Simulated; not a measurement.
# Ca2Ge2Au2, PBE: a self-consistent calculation at fixed positions

Program: an electronic-structure code (development build), plane waves with its own PAW datasets. The cell is a known structure type with other elements put in, at an estimated volume. It was generated, and needn't be a real material.

## Input

Lengths are in Å, energies in eV and positions fractional. Keys for the starting density, mixing and convergence are left out.

```yaml
crystal:
  lattice:
    - [-2.26552, 3.708239, 3.858351]
    - [4.53104, 0.0, 0.0]
    - [2.26552, 3.708239, -3.858351]
  atoms:
    - { symbol: Ca, position: [0.5913, 0.5913, 0.4087] }
    - { symbol: Ca, position: [0.2201, 0.7201, 0.7799] }
    - { symbol: Ge, position: [0.64643, 0.32323, 0.99997] }
    - { symbol: Ge, position: [3.0e-05, 0.32323, 0.35357] }
    - { symbol: Au, position: [0.2028, 0.0, 0.2028] }
    - { symbol: Au, position: [0.7972, 0.0, 0.7972] }
kpoints:
  mp_grid: { grid: [4, 5, 4], shift: [0.0, 0.5, 0.0] }
magnetization:
  spin_polarized: false
scf:
  occupations: { method: fermi_dirac, width: 0.0159 }
  lower_state_search: "off"
hamiltonian:
  pseudopotentials: { kind: paw }
  xc: pbe
basis:
  ecutwfc: 420
```

## Result

- Free energy: -38526.4751 eV per cell, -6421.0792 eV per atom (its zero depends on the PAW datasets)
- Energy extrapolated to zero smearing: -38526.4727 eV per cell
- Valence electrons: 86
- k-points at the start of the run: 27
- Spin: not polarised

Electrons near each atom are the smooth valence density's integral over a sphere (radii in Å: Ca 1.40, Ge 1.40, Au 1.40). The spheres may overlap, only waves up to 11 Å⁻¹ are summed, and the values aren't ionic charges.

| Atom | Electrons |
|---|---|
| Ca 1 | 8.49 |
| Ca 2 | 8.42 |
| Ge 3 | 12.98 |
| Ge 4 | 12.98 |
| Au 5 | 17.92 |
| Au 6 | 17.92 |

Long-wave Fourier components of the smooth valence density, as its integral over the cell times exp(-iG·r), in electrons:

| h k l | d, Å | Re | Im |
|---|---|---|---|
| 0 0 1 | 5.347 | 9.09 | -6.26 |
| 1 0 0 | 5.347 | 9.09 | 6.26 |
| 0 1 0 | 3.907 | 11.6 | -9.42 |
| 1 -1 -1 | 3.907 | 11.6 | -9.42 |
| 0 1 1 | 3.866 | -1.56 | 0.00 |
| 1 -1 0 | 3.866 | -1.56 | 0.00 |
| 1 0 -1 | 3.858 | 11.3 | 8.79 |
| 1 0 1 | 3.708 | -22.9 | 0.00 |
| 0 1 -1 | 2.731 | 18.0 | -9.25 |
| 1 1 0 | 2.731 | 18.0 | -9.25 |
| 1 -1 -2 | 2.731 | 18.0 | -9.24 |
| 2 -1 -1 | 2.731 | 18.0 | -9.24 |
| 1 -1 1 | 2.690 | -17.7 | -17.5 |
| 0 1 2 | 2.690 | -17.7 | -17.5 |

This state isn't known to be the ground state.
